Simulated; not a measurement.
# F2O2KAm, a composed functional: a self-consistent calculation at fixed positions

Program: an electronic-structure code (development build), plane waves with its own PAW datasets. The cell matches entry 4124620 of the Crystallography Open Database, at 1.020 times its volume per atom.

## Input

Lengths are in Å, energies in eV and positions fractional. Keys for the starting density, mixing and convergence are left out.

```yaml
crystal:
  lattice:
    - [1.321183, -4.036188, 0.0]
    - [0.0, 2.234326, -3.611667]
    - [5.504661, 4.036188, 0.0]
  atoms:
    - { symbol: F, position: [0.356, 0.644, 0.068] }
    - { symbol: F, position: [0.644, 0.356, 0.932] }
    - { symbol: O, position: [0.102, 0.898, 0.306] }
    - { symbol: O, position: [0.898, 0.102, 0.694] }
    - { symbol: K, position: [0.5, 0.5, 0.5] }
    - { symbol: Am, position: [0.0, 0.0, 0.0] }
kpoints:
  mp_grid: { grid: [3, 3, 2], shift: [0, 0, 0] }
magnetization:
  spin_polarized: false
scf:
  occupations: { method: fermi_dirac }
hamiltonian:
  pseudopotentials: { kind: paw }
  xc:
    exchange: hjs_pbesol
    correlation: pbesol
    exx: { coeff: 0.25, omega: 0.155 }
basis:
  ecutwfc: 420
```

## Result

The hybrid ran on the mesh above. Its free energy and density were then corrected to a 5×5×3 mesh, by adding the change that a PBEsol run showed between the two meshes.

- Free energy: -19722.4725 eV per cell, -3287.0788 eV per atom (its zero depends on the PAW datasets)
- Valence electrons: 52
- k-points at the start of the run: 8
- Spin: not polarised

Electrons near each atom are the smooth valence density's integral over a sphere (radii in Å: F 0.96, O 0.95, K 1.40, Am 1.40). The spheres may overlap, only waves up to 11 Å⁻¹ are summed, and the values aren't ionic charges.

| Atom | Electrons |
|---|---|
| F 1 | 6.74 |
| F 2 | 6.74 |
| O 3 | 5.63 |
| O 4 | 5.63 |
| K 5 | 7.86 |
| Am 6 | 14.61 |

Long-wave Fourier components of the smooth valence density, as the integral over the cell of the density times exp(-iG·r), in electrons:

| h k l | d, Å | Re | Im |
|---|---|---|---|
| 0 0 1 | 6.370 | 14.6 | 0.00 |
| 1 -1 -1 | 3.612 | 4.81 | 0.00 |
| 0 1 0 | 3.612 | 4.80 | 0.00 |
| 1 0 0 | 3.612 | 4.80 | 0.00 |
| 0 1 1 | 3.433 | 15.4 | 0.00 |
| 1 -1 0 | 3.433 | 15.4 | 0.00 |
| 1 0 -1 | 3.433 | 15.4 | 0.00 |
| 0 0 2 | 3.185 | 14.5 | 0.00 |
| 0 1 -1 | 2.914 | -3.91 | 0.00 |
| 1 0 1 | 2.914 | -3.91 | 0.00 |
| 1 -1 -2 | 2.914 | -3.92 | 0.00 |
| 0 1 2 | 2.650 | -3.47 | 0.00 |
| 1 0 -2 | 2.650 | -3.47 | 0.00 |
| 1 -1 1 | 2.650 | -3.44 | 0.00 |

A later search on this cell and these settings reached a lower state, so the state above isn't the ground state.
